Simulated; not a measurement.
# Cr4F12, PBE +U: a self-consistent calculation at fixed positions

Program: an electronic-structure code (development build), plane waves with its own PAW datasets. The cell matches entry 2102657 of the Crystallography Open Database, at 0.983 times its volume per atom.

## Input

Lengths are in Å, energies in eV and positions fractional. Keys for the starting density, mixing and convergence are left out.

```yaml
crystal:
  lattice:
    - [2.31828725, 1.33846182, 4.37156632]
    - [-4.6365745, 2.67692364, 8.74313264]
    - [0.0, -2.67692364, 4.37156632]
  atoms:
    - { symbol: Cr, position: [0.0, 0.0, 0.0] }
    - { symbol: Cr, position: [0.0, 0.5, 0.0] }
    - { symbol: Cr, position: [0.5, 0.25, 0.5] }
    - { symbol: Cr, position: [0.5, 0.75, 0.5] }
    - { symbol: F, position: [0.908, 0.296, 0.25] }
    - { symbol: F, position: [0.908, 0.796, 0.25] }
    - { symbol: F, position: [0.25, 0.454, 0.592] }
    - { symbol: F, position: [0.25, 0.954, 0.592] }
    - { symbol: F, position: [0.592, 0.125, 0.908] }
    - { symbol: F, position: [0.592, 0.625, 0.908] }
    - { symbol: F, position: [0.092, 0.204, 0.75] }
    - { symbol: F, position: [0.092, 0.704, 0.75] }
    - { symbol: F, position: [0.75, 0.046, 0.408] }
    - { symbol: F, position: [0.75, 0.546, 0.408] }
    - { symbol: F, position: [0.408, 0.375, 0.092] }
    - { symbol: F, position: [0.408, 0.875, 0.092] }
kpoints:
  mp_grid: { grid: [5, 3, 5], shift: [0.5, 0.0, 0.5] }
magnetization:
  spin_polarized: true
scf:
  occupations: { method: fermi_dirac }
hamiltonian:
  pseudopotentials: { kind: paw }
  xc: pbe
  hubbard:
    projectors: all-electron-ortho-atomic
    sites: [{ species: Cr, l: d, u: 3.93, j: 0.48 }]
basis:
  ecutwfc: 420
```

## Result

- Free energy: -23212.7464 eV per cell, -1450.7967 eV per atom (its zero depends on the PAW datasets)
- Energy extrapolated to zero smearing: -23212.7464 eV per cell
- Valence electrons: 140
- k-points at the start of the run: 38 (the crystal's symmetry wasn't imposed)
- Spin: collinear
- Total spin moment of the cell: about 0.0 μB

Electrons near each atom are the smooth valence density's integral over a sphere (radii in Å: Cr 1.40, F 0.96). The spheres may overlap, only waves up to 11 Å⁻¹ are summed, and the values aren't ionic charges. The spin moments are the program's own, from other spheres that don't overlap.

| Atom | Electrons | Spin moment, μB |
|---|---|---|
| Cr 1 | 14.60 | -2.31 |
| Cr 2 | 14.60 | -2.31 |
| Cr 3 | 14.60 | 2.31 |
| Cr 4 | 14.60 | 2.31 |
| F 5 | 6.80 | 0.00 |
| F 6 | 6.80 | 0.00 |
| F 7 | 6.80 | 0.00 |
| F 8 | 6.80 | 0.00 |
| F 9 | 6.80 | 0.00 |
| F 10 | 6.80 | 0.00 |
| F 11 | 6.80 | 0.00 |
| F 12 | 6.80 | 0.00 |
| F 13 | 6.80 | 0.00 |
| F 14 | 6.80 | 0.00 |
| F 15 | 6.80 | 0.00 |
| F 16 | 6.80 | 0.00 |

Long-wave Fourier components of the smooth valence density, as its integral over the cell times exp(-iG·r), in electrons:

| h k l | d, Å | Re | Im |
|---|---|---|---|
| 0 2 1 | 3.424 | 41.6 | 0.00 |
| 1 0 1 | 3.424 | 41.6 | 0.00 |
| 1 2 0 | 3.424 | 41.6 | 0.00 |
| 2 2 1 | 2.540 | 30.9 | 0.00 |
| 1 4 1 | 2.540 | 30.9 | 0.00 |
| 1 2 2 | 2.540 | 30.9 | 0.00 |
| 1 -2 0 | 2.318 | 3.04 | 0.00 |
| 1 0 -1 | 2.318 | 3.04 | 0.00 |
| 0 2 -1 | 2.318 | 3.04 | 0.00 |
| 2 4 2 | 2.186 | -23.5 | 0.00 |
| 2 0 1 | 2.048 | 42.5 | 0.00 |
| 0 4 1 | 2.048 | -42.5 | 0.00 |
| 2 2 0 | 2.048 | -42.5 | 0.00 |
| 0 2 2 | 2.048 | 42.5 | 0.00 |

This state isn't known to be the ground state.
